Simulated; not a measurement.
# ZrB12, r2SCAN: a self-consistent calculation at fixed positions

Program: an electronic-structure code (development build), plane waves with its own PAW datasets. The cell is a known structure type with other elements put in, at an estimated volume, with no exact symmetry. It was generated, and needn't be a real material.

## Input

Lengths are in Å, energies in eV and positions fractional. Keys for the starting density, mixing and convergence are left out.

```yaml
crystal:
  lattice:
    - [0.12928225, 3.84981458, 3.8484161]
    - [3.7792005, 0.16294941, 3.81474893]
    - [3.75320301, 3.79015091, 0.18894591]
  atoms:
    - { symbol: Zr, position: [0.013862, 0.004808, 0.999463] }
    - { symbol: B, position: [0.841317, 0.461883, 0.476869] }
    - { symbol: B, position: [0.890623, 0.510954, 0.127777] }
    - { symbol: B, position: [0.458594, 0.831354, 0.161563] }
    - { symbol: B, position: [0.500504, 0.85314, 0.503224] }
    - { symbol: B, position: [0.151543, 0.457937, 0.513684] }
    - { symbol: B, position: [0.451346, 0.180963, 0.526304] }
    - { symbol: B, position: [0.520291, 0.134814, 0.863659] }
    - { symbol: B, position: [0.172697, 0.480675, 0.840323] }
    - { symbol: B, position: [0.167241, 0.867527, 0.518062] }
    - { symbol: B, position: [0.473885, 0.494309, 0.862946] }
    - { symbol: B, position: [0.489166, 0.46463, 0.185442] }
    - { symbol: B, position: [0.815038, 0.180252, 0.470433] }
kpoints:
  mp_grid: { grid: [4, 4, 4], shift: [0.0, 0.0, 0.5] }
magnetization:
  spin_polarized: false
scf:
  occupations: { method: cold, width: 0.1278 }
  lower_state_search: "off"
hamiltonian:
  pseudopotentials: { kind: paw }
  xc: r2scan
basis:
  ecutwfc: 500
```

## Result

- Free energy: -6071.8727 eV per cell, -467.0671 eV per atom (its zero depends on the PAW datasets)
- Energy extrapolated to zero smearing: -6071.8720 eV per cell
- Valence electrons: 48
- k-points at the start of the run: 32
- Spin: not polarised

Electrons near each atom are the smooth valence density's integral over a sphere (radii in Å: Zr 1.40, B 1.15). The spheres may overlap, only waves up to 11 Å⁻¹ are summed, and the values aren't ionic charges.

| Atom | Electrons |
|---|---|
| Zr 1 | 10.01 |
| B 2 | 3.52 |
| B 3 | 3.59 |
| B 4 | 3.42 |
| B 5 | 3.26 |
| B 6 | 3.50 |
| B 7 | 3.87 |
| B 8 | 3.47 |
| B 9 | 3.70 |
| B 10 | 3.29 |
| B 11 | 3.37 |
| B 12 | 3.52 |
| B 13 | 3.54 |

Long-wave Fourier components of the smooth valence density, as its integral over the cell times exp(-iG·r), in electrons:

| h k l | d, Å | Re | Im |
|---|---|---|---|
| 1 1 1 | 4.487 | 2.64 | -0.14 |
| 1 0 0 | 4.284 | 2.67 | -2.48 |
| 0 1 0 | 4.234 | 2.67 | -2.23 |
| 0 0 1 | 4.195 | 2.99 | -0.10 |
| 1 0 1 | 3.733 | 7.17 | -0.85 |
| 1 1 0 | 3.730 | 5.85 | -0.83 |
| 0 1 1 | 3.698 | 6.01 | 1.36 |
| 2 1 1 | 2.719 | 1.02 | -0.94 |
| 1 2 1 | 2.681 | 1.31 | -1.59 |
| 1 1 2 | 2.662 | 1.14 | -0.69 |
| 1 -1 0 | 2.594 | 1.14 | -0.11 |
| 1 0 -1 | 2.575 | 1.62 | -0.35 |
| 0 1 -1 | 2.564 | 1.63 | 0.34 |
| 2 2 1 | 2.317 | 6.17 | -0.12 |

This state isn't known to be the ground state.
